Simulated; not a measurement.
# Tb2Zn2CHf, r2SCAN +U: a self-consistent calculation at fixed positions

Program: an electronic-structure code (development build), plane waves with its own PAW datasets. The cell is a stack of two films. It was generated, and needn't be a real material.

## Input

Lengths are in Å, energies in eV and positions fractional. Keys for the starting density, mixing and convergence are left out.

```yaml
crystal:
  lattice:
    - [3.4449, -0.058255, 0.014454]
    - [0.058255, -3.434048, -0.038604]
    - [0.042862, 0.114478, 10.355137]
  atoms:
    - { symbol: Tb, position: [0.883742, 0.182075, 0.095037], spin: 6.0 }
    - { symbol: Tb, position: [0.866161, 0.205347, 0.460527], spin: 6.0 }
    - { symbol: Zn, position: [0.379935, 0.693264, 0.282824] }
    - { symbol: Zn, position: [0.388362, 0.694787, 0.640447] }
    - { symbol: C, position: [0.891419, 0.140182, 0.882156] }
    - { symbol: Hf, position: [0.392954, 0.633738, 0.886742] }
kpoints:
  mp_grid: { grid: [5, 5, 2], shift: [0.0, 0.5, 0.5] }
magnetization:
  spin_polarized: true
scf:
  occupations: { method: gaussian, width: 0.0103 }
hamiltonian:
  pseudopotentials: { kind: paw }
  xc: r2scan
  hubbard:
    projectors: all-electron-ortho-atomic
    sites: [{ species: Tb, l: f, u_eff: 6.36 }]
basis:
  ecutwfc: 500
```

## Result

- Free energy: -42549.5126 eV per cell, -7091.5854 eV per atom (its zero depends on the PAW datasets)
- Energy extrapolated to zero smearing: -42549.5125 eV per cell
- Valence electrons: 92
- k-points at the start of the run: 25
- Spin: collinear
- Total spin moment of the cell: about 14.2 μB

Electrons near each atom are the smooth valence density's integral over a sphere (radii in Å: Tb 1.40, Zn 1.40, C 1.06, Hf 1.40). The spheres may overlap, only waves up to 11 Å⁻¹ are summed, and the values aren't ionic charges. The spin moments are the program's own, from other spheres that don't overlap.

| Atom | Electrons | Spin moment, μB |
|---|---|---|
| Tb 1 | 16.97 | 6.06 |
| Tb 2 | 16.77 | 6.39 |
| Zn 3 | 11.25 | 0.06 |
| Zn 4 | 11.22 | 0.05 |
| C 5 | 3.71 | 0.16 |
| Hf 6 | 23.97 | 0.01 |

Long-wave Fourier components of the smooth valence density, as its integral over the cell times exp(-iG·r), in electrons:

| h k l | d, Å | Re | Im |
|---|---|---|---|
| 0 0 1 | 10.353 | 9.46 | 1.95 |
| 0 0 2 | 5.176 | 11.3 | 12.3 |
| 0 0 3 | 3.451 | -10.6 | 8.84 |
| 1 0 0 | 3.443 | -8.29 | -4.20 |
| 0 1 0 | 3.432 | -8.34 | 5.28 |
| 0 1 -1 | 3.280 | 10.4 | 13.8 |
| 1 0 1 | 3.276 | 7.60 | -18.6 |
| 1 0 -1 | 3.259 | -15.6 | 9.40 |
| 0 1 1 | 3.236 | -19.3 | -5.83 |
| 0 1 -2 | 2.890 | 16.5 | -9.11 |
| 1 0 2 | 2.879 | 23.4 | 3.08 |
| 1 0 -2 | 2.855 | 5.46 | 26.2 |
| 0 1 2 | 2.831 | -4.40 | -30.4 |
| 0 0 4 | 2.588 | -20.5 | 3.81 |

This state isn't known to be the ground state. An open f shell has many self-consistent states, and a run often ends in a higher one.
